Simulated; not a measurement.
# Rh3SmB, PBE: a self-consistent calculation at fixed positions

Program: an electronic-structure code (development build), plane waves with its own PAW datasets. The cell matches entry 1511314 of the Crystallography Open Database, at 0.978 times its volume per atom.

## Input

Lengths are in Å, energies in eV and positions fractional. Keys for the starting density, mixing and convergence are left out.

```yaml
crystal:
  lattice:
    - [4.163419, 0.0, 0.0]
    - [0.0, 4.163419, 0.0]
    - [0.0, 0.0, 4.163419]
  atoms:
    - { symbol: Rh, position: [0.0, 0.5, 0.5] }
    - { symbol: Rh, position: [0.5, 0.0, 0.5] }
    - { symbol: Rh, position: [0.5, 0.5, 0.0] }
    - { symbol: Sm, position: [0.0, 0.0, 0.0] }
    - { symbol: B, position: [0.5, 0.5, 0.5] }
kpoints:
  mp_grid: { grid: [4, 4, 4], shift: [0.0, 0.0, 0.0] }
magnetization:
  spin_polarized: false
scf:
  occupations: { method: fermi_dirac }
  lower_state_search: "off"
hamiltonian:
  pseudopotentials: { kind: paw }
  xc: pbe
basis:
  ecutwfc: 420
```

## Result

- Free energy: -27607.9610 eV per cell, -5521.5922 eV per atom (its zero depends on the PAW datasets)
- Energy extrapolated to zero smearing: -27607.5202 eV per cell
- Valence electrons: 70
- k-points at the start of the run: 10
- Spin: not polarised

Electrons near each atom are the smooth valence density's integral over a sphere (radii in Å: Rh 1.40, Sm 1.40, B 1.15). The spheres may overlap, only waves up to 11 Å⁻¹ are summed, and the values aren't ionic charges.

| Atom | Electrons |
|---|---|
| Rh 1 | 16.52 |
| Rh 2 | 16.52 |
| Rh 3 | 16.52 |
| Sm 4 | 13.87 |
| B 5 | 3.49 |

Long-wave Fourier components of the smooth valence density, as its integral over the cell times exp(-iG·r), in electrons:

| h k l | d, Å | Re | Im |
|---|---|---|---|
| 0 0 1 | 4.163 | -3.96 | 0.00 |
| 0 1 0 | 4.163 | -3.96 | 0.00 |
| 1 0 0 | 4.163 | -3.96 | 0.00 |
| 0 1 1 | 2.944 | -0.78 | 0.00 |
| 0 1 -1 | 2.944 | -0.78 | 0.00 |
| 1 0 1 | 2.944 | -0.78 | 0.00 |
| 1 0 -1 | 2.944 | -0.78 | 0.00 |
| 1 1 0 | 2.944 | -0.78 | 0.00 |
| 1 -1 0 | 2.944 | -0.78 | 0.00 |
| 1 1 1 | 2.404 | 31.4 | 0.00 |
| 1 1 -1 | 2.404 | 31.4 | 0.00 |
| 1 -1 1 | 2.404 | 31.4 | 0.00 |
| 1 -1 -1 | 2.404 | 31.4 | 0.00 |
| 0 0 2 | 2.082 | 27.2 | 0.00 |

This state isn't known to be the ground state.
